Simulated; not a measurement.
# Al2B2O6, PBE: a self-consistent calculation at fixed positions

Program: an electronic-structure code (development build), plane waves with its own PAW datasets. The cell is a slab in vacuum. It was generated, and needn't be a real material.

## Input

Lengths are in Å, energies in eV and positions fractional. Keys for the starting density, mixing and convergence are left out.

```yaml
crystal:
  lattice:
    - [5.357209, 0.0, 0.0]
    - [-0.025837, -4.515221, 0.0]
    - [0.0, 0.0, 19.4270789]
  atoms:
    - { symbol: Al, position: [0.229296, 0.676287, 0.53003158] }
    - { symbol: Al, position: [0.738515, 0.193332, 0.5315686] }
    - { symbol: B, position: [0.30639, 0.176743, 0.44484561] }
    - { symbol: B, position: [0.806239, 0.659105, 0.43753361] }
    - { symbol: O, position: [0.311316, 0.861773, 0.4381736] }
    - { symbol: O, position: [0.546649, 0.818514, 0.56124936] }
    - { symbol: O, position: [0.407648, 0.331674, 0.49131557] }
    - { symbol: O, position: [0.817561, 0.98156, 0.44173616] }
    - { symbol: O, position: [0.909919, 0.506369, 0.49403421] }
    - { symbol: O, position: [0.055965, 0.030451, 0.56246639] }
kpoints:
  mp_grid: { grid: [4, 4, 1], shift: [0.5, 0.0, 0.0] }
magnetization:
  spin_polarized: false
scf:
  occupations: { method: fermi_dirac, width: 0.1156 }
  lower_state_search: "off"
hamiltonian:
  pseudopotentials: { kind: paw }
  xc: pbe
efield:
  axis: 3
  dipole_correction: true
basis:
  ecutwfc: 420
```

## Result

- Free energy: -4790.7102 eV per cell, -479.0710 eV per atom (its zero depends on the PAW datasets)
- Energy extrapolated to zero smearing: -4790.6561 eV per cell
- Valence electrons: 48
- k-points at the start of the run: 8
- Spin: not polarised

Electrons near each atom are the smooth valence density's integral over a sphere (radii in Å: Al 1.40, B 1.15, O 0.95). The spheres may overlap, only waves up to 11 Å⁻¹ are summed, and the values aren't ionic charges.

| Atom | Electrons |
|---|---|
| Al 1 | 2.75 |
| Al 2 | 2.75 |
| B 3 | 4.43 |
| B 4 | 3.63 |
| O 5 | 5.73 |
| O 6 | 5.58 |
| O 7 | 5.98 |
| O 8 | 5.69 |
| O 9 | 5.89 |
| O 10 | 5.59 |

Long-wave Fourier components of the smooth valence density, as the integral over the cell of the density times exp(-iG·r), in electrons:

| h k l | d, Å | Re | Im |
|---|---|---|---|
| 0 0 1 | 19.427 | -45.1 | -1.38 |
| 0 0 2 | 9.713 | 37.0 | 2.55 |
| 0 0 3 | 6.476 | -25.8 | -3.39 |
| 1 0 0 | 5.357 | 0.22 | -0.43 |
| 1 0 1 | 5.164 | -0.18 | 0.42 |
| 1 0 -1 | 5.164 | -0.24 | 0.36 |
| 0 0 4 | 4.857 | 13.8 | 3.86 |
| 1 0 2 | 4.691 | 0.13 | -0.33 |
| 1 0 -2 | 4.691 | 0.21 | -0.21 |
| 0 1 0 | 4.515 | 8.65 | 4.35 |
| 0 1 1 | 4.398 | -7.28 | -3.48 |
| 0 1 -1 | 4.398 | -7.48 | -3.78 |
| 1 0 3 | 4.128 | -0.09 | 0.15 |
| 1 0 -3 | 4.128 | -0.14 | 0.02 |

This state isn't known to be the ground state.
